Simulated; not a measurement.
# Ta2C, r2SCAN0: a self-consistent calculation at fixed positions

Program: an electronic-structure code (development build), plane waves with its own PAW datasets. The cell is strained, with displaced atoms. It was generated, and needn't be a real material.

## Input

Lengths are in Å, energies in eV and positions fractional. Keys for the starting density, mixing and convergence are left out.

```yaml
crystal:
  lattice:
    - [3.026621, 0.007192, 0.002296]
    - [-1.507082, 2.628414, -0.019719]
    - [0.003656, -0.034151, 4.768324]
  atoms:
    - { symbol: Ta, position: [0.312819, 0.629118, 0.222093] }
    - { symbol: Ta, position: [0.64164, 0.310796, 0.727323] }
    - { symbol: C, position: [0.96563, 0.922877, 0.024536] }
kpoints:
  mp_grid: { grid: [4, 4, 2], shift: [0, 0, 0] }
magnetization:
  spin_polarized: false
scf:
  occupations: { method: fermi_dirac, width: 0.0656 }
hamiltonian:
  pseudopotentials: { kind: paw }
  xc: r2scan0
basis:
  ecutwfc: 500
```

## Result

The hybrid ran on the mesh above. Its free energy and density were then corrected to a 7×7×4 mesh, by adding the change that an r2SCAN run showed between the two meshes.

- Free energy: -20132.6686 eV per cell, -6710.8895 eV per atom (its zero depends on the PAW datasets)
- Valence electrons: 30
- k-points at the start of the run: 20
- Spin: not polarised

Electrons near each atom are the smooth valence density's integral over a sphere (radii in Å: Ta 1.40, C 1.06). The spheres may overlap, only waves up to 11 Å⁻¹ are summed, and the values aren't ionic charges.

| Atom | Electrons |
|---|---|
| Ta 1 | 12.05 |
| Ta 2 | 11.48 |
| C 3 | 4.50 |

Long-wave Fourier components of the smooth valence density, as its integral over the cell times exp(-iG·r), in electrons:

| h k l | d, Å | Re | Im |
|---|---|---|---|
| 0 0 1 | 4.768 | 3.47 | -0.46 |
| 0 1 0 | 2.632 | -4.06 | -0.09 |
| 1 0 0 | 2.629 | -3.56 | -0.41 |
| 1 -1 0 | 2.618 | -2.88 | -0.28 |
| 0 0 2 | 2.384 | -7.21 | -3.53 |
| 0 1 -1 | 2.318 | -6.29 | 0.83 |
| 1 0 -1 | 2.308 | 9.18 | 0.50 |
| 1 -1 1 | 2.303 | 9.39 | 0.17 |
| 1 0 1 | 2.297 | -5.65 | -2.17 |
| 0 1 1 | 2.290 | 8.46 | 3.08 |
| 1 -1 -1 | 2.287 | -6.09 | 1.40 |
| 0 1 -2 | 1.780 | 3.20 | 0.38 |
| 1 0 -2 | 1.771 | 3.64 | 0.03 |
| 1 -1 2 | 1.770 | 3.24 | 0.13 |

This state isn't known to be the ground state.
